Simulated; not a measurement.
# Mg2Ge2O6, a composed functional: a self-consistent calculation at fixed positions

Program: an electronic-structure code (development build), plane waves with its own PAW datasets. The cell matches entry 9003753 of the Crystallography Open Database, at 0.978 times its volume per atom.

## Input

Lengths are in Å, energies in eV and positions fractional. Keys for the starting density, mixing and convergence are left out.

```yaml
crystal:
  lattice:
    - [2.450359, 4.244146, 0.0]
    - [-2.450359, 4.244146, 0.0]
    - [-2.450359, 1.414712, 4.546874]
  atoms:
    - { symbol: Mg, position: [0.359, 0.282, 0.077] }
    - { symbol: Mg, position: [0.641, 0.718, 0.923] }
    - { symbol: Ge, position: [0.15363, 0.69274, 0.46089] }
    - { symbol: Ge, position: [0.84637, 0.30726, 0.53911] }
    - { symbol: O, position: [0.5606, 0.2231, 0.7308] }
    - { symbol: O, position: [0.2163, 0.8298, 0.7308] }
    - { symbol: O, position: [0.9539, 0.4855, 0.7308] }
    - { symbol: O, position: [0.4394, 0.7769, 0.2692] }
    - { symbol: O, position: [0.7837, 0.1702, 0.2692] }
    - { symbol: O, position: [0.0461, 0.5145, 0.2692] }
kpoints:
  mp_grid: { grid: [3, 3, 2], shift: [0, 0, 0] }
magnetization:
  spin_polarized: false
scf:
  occupations: { method: fermi_dirac, width: 0.1307 }
hamiltonian:
  pseudopotentials: { kind: paw }
  xc:
    exchange: pbe
    correlation: pbe
    exx: { coeff: 0.358, omega: 0.262 }
basis:
  ecutwfc: 420
```

## Result

The hybrid ran on the mesh above. Its free energy and density were then corrected to a 5×5×4 mesh, by adding the change that a PBE run showed between the two meshes.

- Free energy: -15850.7105 eV per cell, -1585.0710 eV per atom (its zero depends on the PAW datasets)
- Valence electrons: 84
- k-points at the start of the run: 10
- Spin: not polarised

Electrons near each atom are the smooth valence density's integral over a sphere (radii in Å: Mg 1.40, Ge 1.40, O 0.95). The spheres may overlap, only waves up to 11 Å⁻¹ are summed, and the values aren't ionic charges.

| Atom | Electrons |
|---|---|
| Mg 1 | 9.72 |
| Mg 2 | 9.72 |
| Ge 3 | 14.69 |
| Ge 4 | 14.69 |
| O 5 | 5.89 |
| O 6 | 5.89 |
| O 7 | 5.89 |
| O 8 | 5.89 |
| O 9 | 5.89 |
| O 10 | 5.89 |

Long-wave Fourier components of the smooth valence density, as its integral over the cell times exp(-iG·r), in electrons:

| h k l | d, Å | Re | Im |
|---|---|---|---|
| 0 0 1 | 4.547 | -11.3 | 0.00 |
| 0 1 1 | 4.053 | 4.81 | 0.00 |
| 1 0 0 | 4.053 | 4.81 | 0.00 |
| 1 1 0 | 4.053 | 4.81 | 0.00 |
| 1 0 -1 | 3.603 | -13.8 | 0.00 |
| 1 1 1 | 3.603 | -13.8 | 0.00 |
| 0 1 0 | 3.603 | -13.8 | 0.00 |
| 0 1 2 | 2.658 | -23.3 | 0.00 |
| 1 0 1 | 2.658 | -23.3 | 0.00 |
| 1 1 -1 | 2.658 | -23.3 | 0.00 |
| 1 2 1 | 2.450 | 18.7 | 0.00 |
| 1 -1 -1 | 2.450 | 18.7 | 0.00 |
| 2 1 0 | 2.450 | 18.7 | 0.00 |
| 0 1 -1 | 2.295 | 4.22 | 0.00 |

This state isn't known to be the ground state.
